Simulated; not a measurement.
# I6Os2Pb2, PBE: a self-consistent calculation at fixed positions

Program: an electronic-structure code (development build), plane waves with its own PAW datasets. The cell is a known structure type with other elements put in, at an estimated volume. It was generated, and needn't be a real material.

## Input

Lengths are in Å, energies in eV and positions fractional. Keys for the starting density, mixing and convergence are left out.

```yaml
crystal:
  lattice:
    - [4.570655, 0.0, 0.0]
    - [2.285327, -7.355048, 0.0]
    - [0.0, 0.0, -11.717676]
  atoms:
    - { symbol: I, position: [0.9224, 0.1552, 0.75] }
    - { symbol: I, position: [0.0776, 0.8448, 0.25] }
    - { symbol: Os, position: [0.2489, 0.5022, 0.75] }
    - { symbol: Os, position: [0.7511, 0.4978, 0.25] }
    - { symbol: I, position: [0.6436, 0.7128, 0.9435] }
    - { symbol: I, position: [0.3564, 0.2872, 0.4435] }
    - { symbol: I, position: [0.3564, 0.2872, 0.0565] }
    - { symbol: I, position: [0.6436, 0.7128, 0.5565] }
    - { symbol: Pb, position: [0.0, 0.0, 0.0] }
    - { symbol: Pb, position: [0.0, 0.0, 0.5] }
kpoints:
  mp_grid: { grid: [4, 3, 2], shift: [0.0, 0.5, 0.0] }
magnetization:
  spin_polarized: false
scf:
  occupations: { method: methfessel_paxton, width: 0.0142 }
  lower_state_search: "off"
hamiltonian:
  pseudopotentials: { kind: paw }
  xc: pbe
basis:
  ecutwfc: 420
```

## Result

- Free energy: -91647.2133 eV per cell, -9164.7213 eV per atom (its zero depends on the PAW datasets)
- Energy extrapolated to zero smearing: -91647.2125 eV per cell
- Valence electrons: 162
- k-points at the start of the run: 14
- Spin: not polarised

Electrons near each atom are the smooth valence density's integral over a sphere (radii in Å: I 1.40, Os 1.40, Pb 1.40). The spheres may overlap, only waves up to 11 Å⁻¹ are summed, and the values aren't ionic charges.

| Atom | Electrons |
|---|---|
| I 1 | 15.02 |
| I 2 | 15.02 |
| Os 3 | 14.13 |
| Os 4 | 14.13 |
| I 5 | 15.01 |
| I 6 | 15.01 |
| I 7 | 15.01 |
| I 8 | 15.01 |
| Pb 9 | 11.86 |
| Pb 10 | 11.86 |

Long-wave Fourier components of the smooth valence density, as its integral over the cell times exp(-iG·r), in electrons:

| h k l | d, Å | Re | Im |
|---|---|---|---|
| 0 1 0 | 7.355 | -1.35 | 0.00 |
| 0 1 1 | 6.229 | 4.07 | 0.00 |
| 0 1 -1 | 6.229 | -4.07 | 0.00 |
| 0 0 2 | 5.859 | 10.7 | 0.00 |
| 0 1 2 | 4.583 | 20.7 | 0.00 |
| 0 1 -2 | 4.583 | 20.7 | 0.00 |
| 1 0 0 | 4.365 | 10.7 | 0.00 |
| 1 1 0 | 4.365 | 10.7 | 0.00 |
| 1 0 1 | 4.090 | -2.29 | 0.00 |
| 1 0 -1 | 4.090 | 2.29 | 0.00 |
| 1 1 1 | 4.090 | 2.29 | 0.00 |
| 1 1 -1 | 4.090 | -2.29 | 0.00 |
| 0 2 0 | 3.678 | -11.4 | 0.00 |
| 0 2 1 | 3.509 | 28.8 | 0.00 |

This state isn't known to be the ground state.
